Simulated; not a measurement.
# K4Ag11Se8Rh, a composed functional: a self-consistent calculation at fixed positions

Program: an electronic-structure code (development build), plane waves with its own PAW datasets. The cell is a crystal's, with a point defect. It was generated, and needn't be a real material.

## Input

Lengths are in Å, energies in eV and positions fractional. Keys for the starting density, mixing and convergence are left out.

```yaml
crystal:
  lattice:
    - [-0.150182, 8.82838, -0.175771]
    - [8.425603, -2.348637, -0.003977]
    - [3.5526, 0.107054, -8.26538]
  atoms:
    - { symbol: K, position: [0.051705, 0.302868, 0.966308], spin: 0.0 }
    - { symbol: K, position: [0.588785, 0.286988, 0.958141], spin: 0.0 }
    - { symbol: K, position: [0.428653, 0.725176, 0.068787], spin: 0.0 }
    - { symbol: K, position: [0.906329, 0.673708, 0.087489], spin: 0.0 }
    - { symbol: Ag, position: [0.301117, 0.192154, 0.386318], spin: 0.0 }
    - { symbol: Ag, position: [0.808607, 0.241146, 0.345738], spin: 0.0 }
    - { symbol: Ag, position: [0.22414, 0.825121, 0.640246], spin: 0.0 }
    - { symbol: Ag, position: [0.671897, 0.79226, 0.643424], spin: 0.0 }
    - { symbol: Se, position: [0.26404, 0.052706, 0.742118], spin: 0.0 }
    - { symbol: Se, position: [0.760144, 0.026106, 0.789254], spin: 0.0 }
    - { symbol: Se, position: [0.23198, 0.93503, 0.21302], spin: 0.0 }
    - { symbol: Se, position: [0.71916, 0.948083, 0.202424], spin: 0.0 }
    - { symbol: Ag, position: [0.022336, 0.123646, 0.57431], spin: 0.0 }
    - { symbol: Ag, position: [0.540275, 0.105353, 0.607651], spin: 0.0 }
    - { symbol: Ag, position: [0.457992, 0.867332, 0.391779], spin: 0.0 }
    - { symbol: Rh, position: [0.98178, 0.931532, 0.400468], spin: 1.0 }
    - { symbol: Se, position: [0.074287, 0.368278, 0.303475], spin: 0.0 }
    - { symbol: Se, position: [0.587765, 0.408703, 0.323038], spin: 0.0 }
    - { symbol: Se, position: [0.405925, 0.589356, 0.681433], spin: 0.0 }
    - { symbol: Se, position: [0.871633, 0.593776, 0.679672], spin: 0.0 }
    - { symbol: Ag, position: [0.332101, 0.381696, 0.547343], spin: 0.0 }
    - { symbol: Ag, position: [0.855139, 0.35736, 0.579416], spin: 0.0 }
    - { symbol: Ag, position: [0.117358, 0.61681, 0.437194], spin: 0.0 }
    - { symbol: Ag, position: [0.68411, 0.644548, 0.425853], spin: 0.0 }
kpoints:
  mp_grid: { grid: [2, 3, 3], shift: [0.5, 0.0, 0.0] }
magnetization:
  spin_polarized: true
scf:
  occupations: { method: fermi_dirac }
hamiltonian:
  pseudopotentials: { kind: paw }
  xc: { exchange: b88, correlation: lyp }
basis:
  ecutwfc: 420
```

## Result

- Free energy: -140101.5082 eV per cell, -5837.5628 eV per atom (its zero depends on the PAW datasets)
- Energy extrapolated to zero smearing: -140101.4136 eV per cell
- Valence electrons: 390
- k-points at the start of the run: 9
- Spin: collinear

Electrons near each atom are the smooth valence density's integral over a sphere (radii in Å: K 1.40, Ag 1.40, Se 1.40, Rh 1.40). The spheres may overlap, only waves up to 11 Å⁻¹ are summed, and the values aren't ionic charges. The spin moments are the program's own, from other spheres that don't overlap.

| Atom | Electrons | Spin moment, μB |
|---|---|---|
| K 1 | 7.80 | 0.00 |
| K 2 | 7.80 | 0.01 |
| K 3 | 7.80 | 0.00 |
| K 4 | 7.82 | 0.00 |
| Ag 5 | 18.12 | 0.01 |
| Ag 6 | 18.27 | 0.01 |
| Ag 7 | 18.06 | 0.01 |
| Ag 8 | 18.11 | 0.01 |
| Se 9 | 15.14 | 0.01 |
| Se 10 | 14.99 | 0.02 |
| Se 11 | 14.95 | 0.08 |
| Se 12 | 14.99 | 0.08 |
| Ag 13 | 18.22 | 0.02 |
| Ag 14 | 18.11 | 0.00 |
| Ag 15 | 18.09 | 0.03 |
| Rh 16 | 15.90 | 1.09 |
| Se 17 | 15.27 | 0.01 |
| Se 18 | 15.11 | 0.00 |
| Se 19 | 15.11 | 0.00 |
| Se 20 | 15.00 | 0.06 |
| Ag 21 | 18.17 | 0.00 |
| Ag 22 | 18.19 | 0.01 |
| Ag 23 | 18.05 | 0.01 |
| Ag 24 | 18.15 | 0.01 |

Long-wave Fourier components of the smooth valence density, as its integral over the cell times exp(-iG·r), in electrons:

| h k l | d, Å | Re | Im |
|---|---|---|---|
| 1 0 0 | 8.373 | -0.42 | 6.05 |
| 0 0 1 | 8.240 | -152 | -4.72 |
| 0 1 0 | 7.681 | 24.5 | -4.68 |
| 0 1 1 | 7.253 | -0.72 | 12.4 |
| 1 -1 0 | 6.844 | -5.46 | 7.49 |
| 1 0 1 | 6.361 | -3.03 | 0.35 |
| 1 -1 -1 | 6.010 | -6.33 | 1.41 |
| 1 0 -1 | 5.482 | -2.20 | 17.8 |
| 1 1 1 | 5.073 | -1.08 | 13.7 |
| 1 1 0 | 4.934 | -8.18 | -28.5 |
| 0 1 -1 | 4.748 | 18.4 | 1.83 |
| 1 -1 1 | 4.742 | -8.06 | 3.98 |
| 0 1 2 | 4.449 | -4.38 | -19.2 |
| 2 -1 0 | 4.292 | -41.9 | -0.78 |

This state isn't known to be the ground state.
